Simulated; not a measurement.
# Si5Ni3Ca2, PBE: a self-consistent calculation at fixed positions

Program: an electronic-structure code (development build), plane waves with its own PAW datasets. The cell is disordered. It was generated, and needn't be a real material.

## Input

Lengths are in Å, energies in eV and positions fractional. Keys for the starting density, mixing and convergence are left out.

```yaml
crystal:
  lattice:
    - [6.926257, 0.665741, 0.330717]
    - [0.128169, 5.092811, 0.378646]
    - [-0.313643, -1.515024, 5.657408]
  atoms:
    - { symbol: Si, position: [0.622477, 0.209114, 0.542937] }
    - { symbol: Si, position: [0.617204, 0.690797, 0.221979] }
    - { symbol: Si, position: [0.744949, 0.273049, 0.953964] }
    - { symbol: Si, position: [0.032806, 0.006991, 0.749755] }
    - { symbol: Si, position: [0.764241, 0.726461, 0.620113] }
    - { symbol: Ni, position: [0.350927, 0.900585, 0.519046] }
    - { symbol: Ni, position: [0.222391, 0.387426, 0.256394] }
    - { symbol: Ni, position: [0.449157, 0.015877, 0.9687] }
    - { symbol: Ca, position: [0.240609, 0.478591, 0.772006] }
    - { symbol: Ca, position: [0.976754, 0.938508, 0.244265] }
kpoints:
  mp_grid: { grid: [3, 4, 3], shift: [0.0, 0.0, 0.0] }
magnetization:
  spin_polarized: false
scf:
  occupations: { method: fermi_dirac }
  lower_state_search: "off"
hamiltonian:
  pseudopotentials: { kind: paw }
  xc: pbe
basis:
  ecutwfc: 420
```

## Result

- Free energy: -24329.1005 eV per cell, -2432.9101 eV per atom (its zero depends on the PAW datasets)
- Energy extrapolated to zero smearing: -24328.9744 eV per cell
- Valence electrons: 94
- k-points at the start of the run: 19
- Spin: not polarised

Electrons near each atom are the smooth valence density's integral over a sphere (radii in Å: Si 1.40, Ni 1.38, Ca 1.40). The spheres may overlap, only waves up to 11 Å⁻¹ are summed, and the values aren't ionic charges.

| Atom | Electrons |
|---|---|
| Si 1 | 3.09 |
| Si 2 | 3.15 |
| Si 3 | 3.21 |
| Si 4 | 3.27 |
| Si 5 | 3.10 |
| Ni 6 | 17.38 |
| Ni 7 | 17.16 |
| Ni 8 | 17.26 |
| Ca 9 | 8.49 |
| Ca 10 | 8.53 |

Long-wave Fourier components of the smooth valence density, as its integral over the cell times exp(-iG·r), in electrons:

| h k l | d, Å | Re | Im |
|---|---|---|---|
| 1 0 0 | 6.912 | -15.5 | -33.2 |
| 0 0 1 | 5.761 | -1.06 | -7.90 |
| 0 1 0 | 4.982 | 17.9 | -1.01 |
| 1 0 -1 | 4.445 | 1.17 | 16.7 |
| 1 0 1 | 4.406 | -9.50 | -3.32 |
| 1 1 0 | 4.293 | -20.1 | 0.59 |
| 0 1 -1 | 4.169 | 7.21 | -16.7 |
| 1 -1 0 | 3.829 | -11.5 | 6.12 |
| 1 1 -1 | 3.752 | -19.1 | 6.83 |
| 0 1 1 | 3.465 | -3.94 | -5.09 |
| 2 0 0 | 3.456 | -7.98 | 15.2 |
| 1 -1 1 | 3.412 | 7.62 | -16.9 |
| 1 1 1 | 3.199 | -3.97 | 13.4 |
| 2 1 0 | 3.014 | 18.3 | 31.7 |

This state isn't known to be the ground state.
